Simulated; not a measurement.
# Te4La2Se2, PBE: a self-consistent calculation at fixed positions

Program: an electronic-structure code (development build), plane waves with its own PAW datasets. The cell is a crystal's, with a point defect. It was generated, and needn't be a real material.

## Input

Lengths are in Å, energies in eV and positions fractional. Keys for the starting density, mixing and convergence are left out.

```yaml
crystal:
  lattice:
    - [4.173178, -0.025688, 0.006226]
    - [2.162541, -12.472099, 0.055858]
    - [-0.006243, 0.017889, -4.194422]
  atoms:
    - { symbol: Te, position: [0.933393, 0.137363, 0.743784] }
    - { symbol: Te, position: [0.081228, 0.855005, 0.250791] }
    - { symbol: Te, position: [0.577208, 0.859543, 0.752912] }
    - { symbol: La, position: [0.420552, 0.144356, 0.245255] }
    - { symbol: Se, position: [0.295932, 0.400691, 0.758078] }
    - { symbol: Se, position: [0.701053, 0.591442, 0.246108] }
    - { symbol: La, position: [0.189445, 0.647922, 0.743661] }
    - { symbol: Te, position: [0.803768, 0.349102, 0.235377] }
kpoints:
  mp_grid: { grid: [5, 2, 4], shift: [0.0, 0.0, 0.5] }
magnetization:
  spin_polarized: false
scf:
  occupations: { method: cold, width: 0.1423 }
  lower_state_search: "off"
hamiltonian:
  pseudopotentials: { kind: paw }
  xc: pbe
basis:
  ecutwfc: 420
```

## Result

- Free energy: -51364.5676 eV per cell, -6420.5710 eV per atom (its zero depends on the PAW datasets)
- Energy extrapolated to zero smearing: -51364.5666 eV per cell
- Valence electrons: 118
- k-points at the start of the run: 20
- Spin: not polarised

Electrons near each atom are the smooth valence density's integral over a sphere (radii in Å: Te 1.40, La 1.40, Se 1.40). The spheres may overlap, only waves up to 11 Å⁻¹ are summed, and the values aren't ionic charges.

| Atom | Electrons |
|---|---|
| Te 1 | 14.38 |
| Te 2 | 14.15 |
| Te 3 | 14.14 |
| La 4 | 8.35 |
| Se 5 | 14.88 |
| Se 6 | 15.10 |
| La 7 | 8.24 |
| Te 8 | 14.00 |

Long-wave Fourier components of the smooth valence density, as the integral over the cell of the density times exp(-iG·r), in electrons:

| h k l | d, Å | Re | Im |
|---|---|---|---|
| 0 1 0 | 12.458 | -5.31 | -0.65 |
| 0 2 0 | 6.229 | -6.60 | 10.6 |
| 0 0 1 | 4.194 | 1.67 | 0.07 |
| 0 3 0 | 4.153 | -14.1 | 0.65 |
| 1 1 0 | 4.124 | 7.36 | -7.33 |
| 1 0 0 | 4.107 | 3.92 | 6.97 |
| 0 1 -1 | 3.985 | -6.00 | -8.67 |
| 0 1 1 | 3.965 | 3.35 | 6.84 |
| 1 2 0 | 3.747 | 4.07 | -4.56 |
| 1 -1 0 | 3.711 | 5.22 | 3.18 |
| 0 2 -1 | 3.493 | 2.00 | 0.78 |
| 0 2 1 | 3.466 | -1.88 | 2.82 |
| 1 3 0 | 3.219 | -17.2 | -2.34 |
| 1 -2 0 | 3.180 | -14.3 | 3.20 |

This state isn't known to be the ground state.
